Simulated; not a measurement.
# CH4, revPBE0: a self-consistent calculation at fixed positions

Program: an electronic-structure code (development build), plane waves with its own PAW datasets. The system is an isolated atom, molecule or cluster in a periodic box.

## Input

Lengths are in Å, energies in eV and positions fractional. Keys for the starting density, mixing and convergence are left out.

```yaml
crystal:
  lattice:
    - [12.756031, 0.0, 0.0]
    - [0.0, 12.670262, 0.0]
    - [0.0, 0.0, 12.515733]
  atoms:
    - { symbol: C, position: [0.489192118, 0.516199449, 0.507425155] }
    - { symbol: H, position: [0.478553971, 0.436022675, 0.489930871] }
    - { symbol: H, position: [0.433090973, 0.537805624, 0.558593824] }
    - { symbol: H, position: [0.566909027, 0.5222064, 0.54561945] }
    - { symbol: H, position: [0.496451318, 0.563977325, 0.441406176] }
kpoints:
  mp_grid: { grid: [1, 1, 1], shift: [0, 0, 0] }
magnetization:
  spin_polarized: false
scf:
  occupations: { method: gaussian, width: 0.0709 }
hamiltonian:
  pseudopotentials: { kind: paw }
  xc: revpbe0
basis:
  ecutwfc: 420
```

## Result

- Free energy: -316.7891 eV per cell, -63.3578 eV per atom (its zero depends on the PAW datasets)
- Valence electrons: 8
- k-points at the start of the run: 1
- Spin: not polarised

Electrons near each atom are the smooth valence density's integral over a sphere (radii in Å: C 1.06, H 0.66). The spheres may overlap, only waves up to 11 Å⁻¹ are summed, and the values aren't ionic charges.

| Atom | Electrons |
|---|---|
| C 1 | 4.82 |
| H 2 | 0.93 |
| H 3 | 1.00 |
| H 4 | 0.86 |
| H 5 | 0.96 |

Long-wave Fourier components of the smooth valence density, as its integral over the cell times exp(-iG·r), in electrons:

| h k l | d, Å | Re | Im |
|---|---|---|---|
| 1 0 0 | 12.756 | -7.61 | -0.42 |
| 0 1 0 | 12.670 | -7.59 | 0.76 |
| 0 0 1 | 12.516 | -7.61 | 0.39 |
| 1 1 0 | 8.989 | 7.24 | -0.33 |
| 1 -1 0 | 8.989 | 7.19 | 1.10 |
| 1 0 1 | 8.934 | 7.26 | 0.06 |
| 1 0 -1 | 8.934 | 7.23 | 0.73 |
| 0 1 1 | 8.904 | 7.19 | -1.10 |
| 0 1 -1 | 8.904 | 7.25 | -0.30 |
| 1 1 1 | 7.301 | -6.89 | 0.65 |
| 1 1 -1 | 7.301 | -6.89 | -0.07 |
| 1 -1 1 | 7.301 | -6.89 | -0.69 |
| 1 -1 -1 | 7.301 | -6.81 | -1.35 |
| 2 0 0 | 6.378 | 6.56 | 0.77 |

This state isn't known to be the ground state.
